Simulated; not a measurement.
# Sr3Cd6Sb6, a composed functional: a self-consistent calculation at fixed positions

Program: an electronic-structure code (development build), plane waves with its own PAW datasets. The cell is a slab in vacuum. It was generated, and needn't be a real material.

## Input

Lengths are in Å, energies in eV and positions fractional. Keys for the starting density, mixing and convergence are left out.

```yaml
crystal:
  lattice:
    - [7.977395, 0.0, 0.0]
    - [0.563733, 8.405517, 0.0]
    - [0.0, 0.0, 17.867782]
  atoms:
    - { symbol: Sr, position: [0.001057, 0.240348, 0.065347] }
    - { symbol: Sr, position: [0.990421, 0.768975, 0.198794] }
    - { symbol: Sr, position: [0.006236, 0.275344, 0.337726] }
    - { symbol: Cd, position: [0.616252, 0.603056, 0.063537] }
    - { symbol: Cd, position: [0.624597, 0.10516, 0.194723] }
    - { symbol: Cd, position: [0.607045, 0.619612, 0.334626] }
    - { symbol: Cd, position: [0.366619, 0.921978, 0.062381] }
    - { symbol: Cd, position: [0.348908, 0.447589, 0.20041] }
    - { symbol: Cd, position: [0.362542, 0.957171, 0.34102] }
    - { symbol: Sb, position: [0.247683, 0.588029, 0.063712] }
    - { symbol: Sb, position: [0.248612, 0.105289, 0.200838] }
    - { symbol: Sb, position: [0.243109, 0.628888, 0.336233] }
    - { symbol: Sb, position: [0.758874, 0.922528, 0.069884] }
    - { symbol: Sb, position: [0.743442, 0.438588, 0.204882] }
    - { symbol: Sb, position: [0.741833, 0.957022, 0.333731] }
kpoints:
  mp_grid: { grid: [3, 2, 1], shift: [0.5, 0.5, 0.0] }
magnetization:
  spin_polarized: false
scf:
  occupations: { method: fermi_dirac }
  lower_state_search: "off"
hamiltonian:
  pseudopotentials: { kind: paw }
  xc: { exchange: r2scan, correlation: pbe }
basis:
  ecutwfc: 500
```

## Result

- Free energy: -99266.2977 eV per cell, -6617.7532 eV per atom (its zero depends on the PAW datasets)
- Energy extrapolated to zero smearing: -99266.2631 eV per cell
- Valence electrons: 240
- k-points at the start of the run: 3
- Spin: not polarised

Electrons near each atom are the smooth valence density's integral over a sphere (radii in Å: Sr 1.40, Cd 1.40, Sb 1.40). The spheres may overlap, only waves up to 11 Å⁻¹ are summed, and the values aren't ionic charges.

| Atom | Electrons |
|---|---|
| Sr 1 | 7.93 |
| Sr 2 | 7.98 |
| Sr 3 | 7.92 |
| Cd 4 | 18.57 |
| Cd 5 | 18.64 |
| Cd 6 | 18.58 |
| Cd 7 | 18.55 |
| Cd 8 | 18.64 |
| Cd 9 | 18.58 |
| Sb 10 | 13.08 |
| Sb 11 | 13.16 |
| Sb 12 | 13.09 |
| Sb 13 | 13.11 |
| Sb 14 | 13.13 |
| Sb 15 | 13.06 |

Long-wave Fourier components of the smooth valence density, as its integral over the cell times exp(-iG·r), in electrons:

| h k l | d, Å | Re | Im |
|---|---|---|---|
| 0 0 1 | 17.868 | 55.9 | -173 |
| 0 0 2 | 8.934 | -43.7 | -32.3 |
| 0 1 0 | 8.405 | 5.67 | 26.2 |
| 1 0 0 | 7.960 | -51.5 | -5.86 |
| 0 1 1 | 7.606 | 6.06 | 1.34 |
| 0 1 -1 | 7.606 | -10.1 | 7.35 |
| 1 0 1 | 7.271 | -14.8 | 37.1 |
| 1 0 -1 | 7.271 | -7.79 | -36.7 |
| 0 1 2 | 6.122 | -12.3 | 29.1 |
| 0 1 -2 | 6.122 | 18.2 | 19.5 |
| 1 1 0 | 5.983 | 0.16 | -17.7 |
| 0 0 3 | 5.956 | 36.5 | -28.9 |
| 1 0 2 | 5.943 | 10.6 | 4.69 |
| 1 0 -2 | 5.943 | 6.14 | -5.70 |

This state isn't known to be the ground state.
